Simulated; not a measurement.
# F2, PBE: a self-consistent calculation at fixed positions

Program: an electronic-structure code (development build), plane waves with its own PAW datasets. The system is an isolated atom, molecule or cluster in a periodic box.

## Input

Lengths are in Å, energies in eV and positions fractional. Keys for the starting density, mixing and convergence are left out.

```yaml
crystal:
  lattice:
    - [9.741565, 0.0, 0.0]
    - [0.0, 7.424641, 0.0]
    - [0.0, 0.0, 7.320855]
  atoms:
    - { symbol: F, position: [0.109024, 0.849566, 0.640354] }
    - { symbol: F, position: [0.962055, 0.781088, 0.637935] }
kpoints:
  mp_grid: { grid: [1, 1, 1], shift: [0.0, 0.0, 0.0] }
magnetization:
  spin_polarized: false
scf:
  occupations: { method: fermi_dirac }
  lower_state_search: "off"
hamiltonian:
  pseudopotentials: { kind: paw }
  xc: pbe
basis:
  ecutwfc: 420
```

## Result

- Free energy: -1611.0292 eV per cell, -805.5146 eV per atom (its zero depends on the PAW datasets)
- Energy extrapolated to zero smearing: -1611.0292 eV per cell
- Valence electrons: 14
- k-points at the start of the run: 1
- Spin: not polarised

Electrons near each atom are the smooth valence density's integral over a sphere (radii in Å: F 0.96). The spheres may overlap, only waves up to 11 Å⁻¹ are summed, and the values aren't ionic charges.

| Atom | Electrons |
|---|---|
| F 1 | 6.46 |
| F 2 | 6.46 |

Long-wave Fourier components of the smooth valence density, as its integral over the cell times exp(-iG·r), in electrons:

| h k l | d, Å | Re | Im |
|---|---|---|---|
| 1 0 0 | 9.742 | 11.9 | -2.70 |
| 0 1 0 | 7.425 | 5.19 | 11.9 |
| 0 0 1 | 7.321 | -8.52 | 10.2 |
| 1 1 0 | 5.905 | 6.00 | 8.16 |
| 1 -1 0 | 5.905 | 2.33 | -12.3 |
| 1 0 1 | 5.852 | -5.26 | 10.3 |
| 1 0 -1 | 5.852 | -9.24 | -7.04 |
| 0 1 1 | 5.213 | -11.8 | -3.47 |
| 0 1 -1 | 5.213 | 5.53 | -11.1 |
| 2 0 0 | 4.871 | 6.84 | -3.27 |
| 1 1 1 | 4.596 | -9.55 | -0.60 |
| 1 1 -1 | 4.596 | 2.31 | -9.40 |
| 1 -1 1 | 4.596 | 7.53 | 9.18 |
| 1 -1 -1 | 4.596 | -10.4 | 5.81 |

This state isn't known to be the ground state.
